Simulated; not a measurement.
# F6MoCs2, r2SCAN: a self-consistent calculation at fixed positions

Program: an electronic-structure code (development build), plane waves with its own PAW datasets. The cell is a known structure type with other elements put in, then strained and with its atoms displaced. It was generated, and needn't be a real material.

## Input

Lengths are in Å, energies in eV and positions fractional. Keys for the starting density, mixing and convergence are left out.

```yaml
crystal:
  lattice:
    - [0.348682, 4.372049, 4.462497]
    - [4.629434, 0.180335, 4.630845]
    - [4.853926, 4.764889, -0.044158]
  atoms:
    - { symbol: F, position: [0.820728, 0.220629, 0.194997] }
    - { symbol: F, position: [0.220863, 0.792071, 0.186966] }
    - { symbol: F, position: [0.225362, 0.821838, 0.762806] }
    - { symbol: F, position: [0.809965, 0.183855, 0.771924] }
    - { symbol: F, position: [0.226481, 0.193226, 0.778484] }
    - { symbol: F, position: [0.798841, 0.79889, 0.201542] }
    - { symbol: Mo, position: [0.008521, 0.995729, 0.042934] }
    - { symbol: Cs, position: [0.245279, 0.272645, 0.23979] }
    - { symbol: Cs, position: [0.713009, 0.761355, 0.758057] }
kpoints:
  mp_grid: { grid: [4, 4, 4], shift: [0.0, 0.0, 0.0] }
magnetization:
  spin_polarized: false
scf:
  occupations: { method: fermi_dirac }
  lower_state_search: "off"
hamiltonian:
  pseudopotentials: { kind: paw }
  xc: r2scan
basis:
  ecutwfc: 500
```

## Result

- Free energy: -21201.8811 eV per cell, -2355.7646 eV per atom (its zero depends on the PAW datasets)
- Energy extrapolated to zero smearing: -21201.7450 eV per cell
- Valence electrons: 74
- k-points at the start of the run: 36
- Spin: not polarised

Electrons near each atom are the smooth valence density's integral over a sphere (radii in Å: F 0.96, Mo 1.40, Cs 1.40). The spheres may overlap, only waves up to 11 Å⁻¹ are summed, and the values aren't ionic charges.

| Atom | Electrons |
|---|---|
| F 1 | 6.89 |
| F 2 | 7.05 |
| F 3 | 6.73 |
| F 4 | 6.71 |
| F 5 | 6.77 |
| F 6 | 6.79 |
| Mo 7 | 14.89 |
| Cs 8 | 6.69 |
| Cs 9 | 6.70 |

Long-wave Fourier components of the smooth valence density, as its integral over the cell times exp(-iG·r), in electrons:

| h k l | d, Å | Re | Im |
|---|---|---|---|
| 0 0 1 | 5.490 | 20.8 | -1.47 |
| 1 1 1 | 5.416 | 21.3 | -2.93 |
| 0 1 0 | 5.133 | 23.0 | 0.14 |
| 1 0 0 | 4.884 | 19.6 | -1.77 |
| 1 1 0 | 4.563 | 13.8 | -3.71 |
| 0 1 1 | 4.538 | 13.4 | 2.37 |
| 1 0 1 | 4.447 | 13.9 | -5.30 |
| 1 1 2 | 3.400 | 5.67 | -5.74 |
| 1 2 1 | 3.270 | 7.46 | 1.81 |
| 0 1 -1 | 3.267 | 6.82 | -0.55 |
| 1 0 -1 | 3.168 | 5.70 | 4.10 |
| 2 1 1 | 3.109 | 4.82 | -4.32 |
| 1 -1 0 | 2.992 | 6.42 | 1.29 |
| 1 2 2 | 2.847 | 4.15 | -1.77 |

This state isn't known to be the ground state.
